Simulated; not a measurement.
# Cs3Cl6Nd, PBE +U: a self-consistent calculation at fixed positions

Program: an electronic-structure code (development build), plane waves with its own PAW datasets. The cell is a known structure type with other elements put in, at an estimated volume. It was generated, and needn't be a real material.

## Input

Lengths are in Å, energies in eV and positions fractional. Keys for the starting density, mixing and convergence are left out.

```yaml
crystal:
  lattice:
    - [0.0, 5.499864, 5.499864]
    - [5.499864, 0.0, 5.499864]
    - [5.499864, 5.499864, 0.0]
  atoms:
    - { symbol: Cs, position: [0.25, 0.25, 0.25] }
    - { symbol: Cs, position: [0.75, 0.75, 0.75] }
    - { symbol: Cs, position: [0.5, 0.5, 0.5] }
    - { symbol: Cl, position: [0.2299, 0.7701, 0.7701] }
    - { symbol: Cl, position: [0.7701, 0.2299, 0.7701] }
    - { symbol: Cl, position: [0.7701, 0.2299, 0.2299] }
    - { symbol: Cl, position: [0.2299, 0.7701, 0.2299] }
    - { symbol: Cl, position: [0.7701, 0.7701, 0.2299] }
    - { symbol: Cl, position: [0.2299, 0.2299, 0.7701] }
    - { symbol: Nd, position: [0.0, 0.0, 0.0], spin: 3.0 }
kpoints:
  mp_grid: { grid: [3, 3, 3], shift: [0.0, 0.0, 0.0] }
magnetization:
  spin_polarized: true
scf:
  occupations: { method: fermi_dirac }
hamiltonian:
  pseudopotentials: { kind: paw }
  xc: pbe
  hubbard:
    sites: [{ species: Nd, l: f, u_eff: 6.17 }]
    projectors: all-electron-ortho-atomic
basis:
  ecutwfc: 420
```

## Result

- Free energy: -30838.7711 eV per cell, -3083.8771 eV per atom (its zero depends on the PAW datasets)
- Energy extrapolated to zero smearing: -30838.7711 eV per cell
- Valence electrons: 83
- k-points at the start of the run: 4
- Spin: collinear
- Total spin moment of the cell: about 3.0 μB

Electrons near each atom are the smooth valence density's integral over a sphere (radii in Å: Cs 1.40, Cl 1.28, Nd 1.40). The spheres may overlap, only waves up to 11 Å⁻¹ are summed, and the values aren't ionic charges. The spin moments are the program's own, from other spheres that don't overlap.

| Atom | Electrons | Spin moment, μB |
|---|---|---|
| Cs 1 | 6.67 | 0.00 |
| Cs 2 | 6.67 | 0.00 |
| Cs 3 | 6.82 | 0.00 |
| Cl 4 | 6.31 | -0.01 |
| Cl 5 | 6.31 | -0.01 |
| Cl 6 | 6.31 | -0.01 |
| Cl 7 | 6.31 | -0.01 |
| Cl 8 | 6.31 | -0.01 |
| Cl 9 | 6.31 | -0.01 |
| Nd 10 | 11.76 | 2.92 |

Eigenvalues of the Hubbard occupation matrices (spin up; spin down):

- Nd 10 4f: 0.00 0.03 0.03 0.03 1.00 1.00 1.00; 0.00 0.01 0.01 0.01 0.02 0.02 0.02

Long-wave Fourier components of the smooth valence density, as its integral over the cell times exp(-iG·r), in electrons:

| h k l | d, Å | Re | Im |
|---|---|---|---|
| 0 0 1 | 6.351 | 9.13 | 0.00 |
| 0 1 0 | 6.351 | 9.13 | 0.00 |
| 1 0 0 | 6.351 | 9.13 | 0.00 |
| 1 1 1 | 6.351 | 9.13 | 0.00 |
| 0 1 1 | 5.500 | 16.7 | 0.00 |
| 1 0 1 | 5.500 | 16.7 | 0.00 |
| 1 1 0 | 5.500 | 16.7 | 0.00 |
| 1 2 1 | 3.889 | 13.2 | 0.00 |
| 2 1 1 | 3.889 | 13.2 | 0.00 |
| 0 1 -1 | 3.889 | 13.2 | 0.00 |
| 1 0 -1 | 3.889 | 13.2 | 0.00 |
| 1 1 2 | 3.889 | 13.2 | 0.00 |
| 1 -1 0 | 3.889 | 13.2 | 0.00 |
| 0 1 2 | 3.317 | 2.72 | 0.00 |

This state isn't known to be the ground state. An open f shell has many self-consistent states, and a run often ends in a higher one.
